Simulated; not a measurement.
# N2O3C3H10, PBE: a self-consistent calculation at fixed positions

Program: an electronic-structure code (development build), plane waves with its own PAW datasets. The system is an isolated atom, molecule or cluster in a periodic box.

## Input

Lengths are in Å, energies in eV and positions fractional. Keys for the starting density, mixing and convergence are left out.

```yaml
crystal:
  lattice:
    - [13.733785, 0.0, 0.0]
    - [0.0, 10.394649, 0.0]
    - [0.0, 0.0, 11.840554]
  atoms:
    - { symbol: "N", position: [0.50155881, 0.635550989, 0.479356048] }
    - { symbol: O, position: [0.420547029, 0.576042634, 0.520547114] }
    - { symbol: O, position: [0.353339025, 0.659137905, 0.505866296] }
    - { symbol: "N", position: [0.275326394, 0.59268692, 0.445477705] }
    - { symbol: C, position: [0.51008341, 0.584164971, 0.361013579] }
    - { symbol: C, position: [0.590642135, 0.606263487, 0.538623442] }
    - { symbol: O, position: [0.597641957, 0.466539032, 0.54479557] }
    - { symbol: C, position: [0.677913887, 0.444836764, 0.607320141] }
    - { symbol: H, position: [0.305516617, 0.563997573, 0.369592654] }
    - { symbol: H, position: [0.257987269, 0.512930632, 0.482767292] }
    - { symbol: H, position: [0.58580982, 0.619660043, 0.313497628] }
    - { symbol: H, position: [0.505462895, 0.484227243, 0.359861093] }
    - { symbol: H, position: [0.455652673, 0.617317521, 0.299237826] }
    - { symbol: H, position: [0.652119904, 0.636427321, 0.497062199] }
    - { symbol: H, position: [0.578651864, 0.639231918, 0.625454743] }
    - { symbol: H, position: [0.68887337, 0.340862095, 0.619343117] }
    - { symbol: H, position: [0.673988607, 0.488405085, 0.700762174] }
    - { symbol: H, position: [0.742012731, 0.477440212, 0.570839067] }
kpoints:
  mp_grid: { grid: [1, 1, 1], shift: [0.0, 0.0, 0.0] }
magnetization:
  spin_polarized: false
scf:
  occupations: { method: fermi_dirac }
  lower_state_search: "off"
hamiltonian:
  pseudopotentials: { kind: paw }
  xc: pbe
basis:
  ecutwfc: 420
```

## Result

- Free energy: -3374.1391 eV per cell, -187.4522 eV per atom (its zero depends on the PAW datasets)
- Energy extrapolated to zero smearing: -3374.1391 eV per cell
- Valence electrons: 50
- k-points at the start of the run: 1
- Spin: not polarised

Electrons near each atom are the smooth valence density's integral over a sphere (radii in Å: N 1.02, O 0.95, C 1.06, H 0.66). The spheres may overlap, only waves up to 11 Å⁻¹ are summed, and the values aren't ionic charges.

| Atom | Electrons |
|---|---|
| N 1 | 5.63 |
| O 2 | 6.21 |
| O 3 | 6.06 |
| N 4 | 5.43 |
| C 5 | 4.55 |
| C 6 | 4.90 |
| O 7 | 6.02 |
| C 8 | 4.94 |
| H 9 | 0.95 |
| H 10 | 1.06 |
| H 11 | 0.72 |
| H 12 | 0.95 |
| H 13 | 0.87 |
| H 14 | 0.97 |
| H 15 | 0.88 |
| H 16 | 0.87 |
| H 17 | 0.78 |
| H 18 | 0.96 |

Long-wave Fourier components of the smooth valence density, as its integral over the cell times exp(-iG·r), in electrons:

| h k l | d, Å | Re | Im |
|---|---|---|---|
| 1 0 0 | 13.734 | -33.6 | -0.80 |
| 0 0 1 | 11.841 | -42.5 | 0.08 |
| 0 1 0 | 10.395 | -38.8 | 17.8 |
| 1 0 1 | 8.968 | 21.4 | 3.56 |
| 1 0 -1 | 8.968 | 35.3 | 1.32 |
| 1 1 0 | 8.288 | 34.5 | -14.2 |
| 1 -1 0 | 8.288 | 17.3 | 12.3 |
| 0 1 1 | 7.812 | 37.1 | -16.3 |
| 0 1 -1 | 7.812 | 28.4 | -15.4 |
| 2 0 0 | 6.867 | 5.28 | -3.18 |
| 1 1 1 | 6.790 | -26.2 | 10.6 |
| 1 1 -1 | 6.790 | -32.9 | 11.3 |
| 1 -1 1 | 6.790 | -5.30 | -13.0 |
| 1 -1 -1 | 6.790 | -22.4 | -11.0 |

This state isn't known to be the ground state.
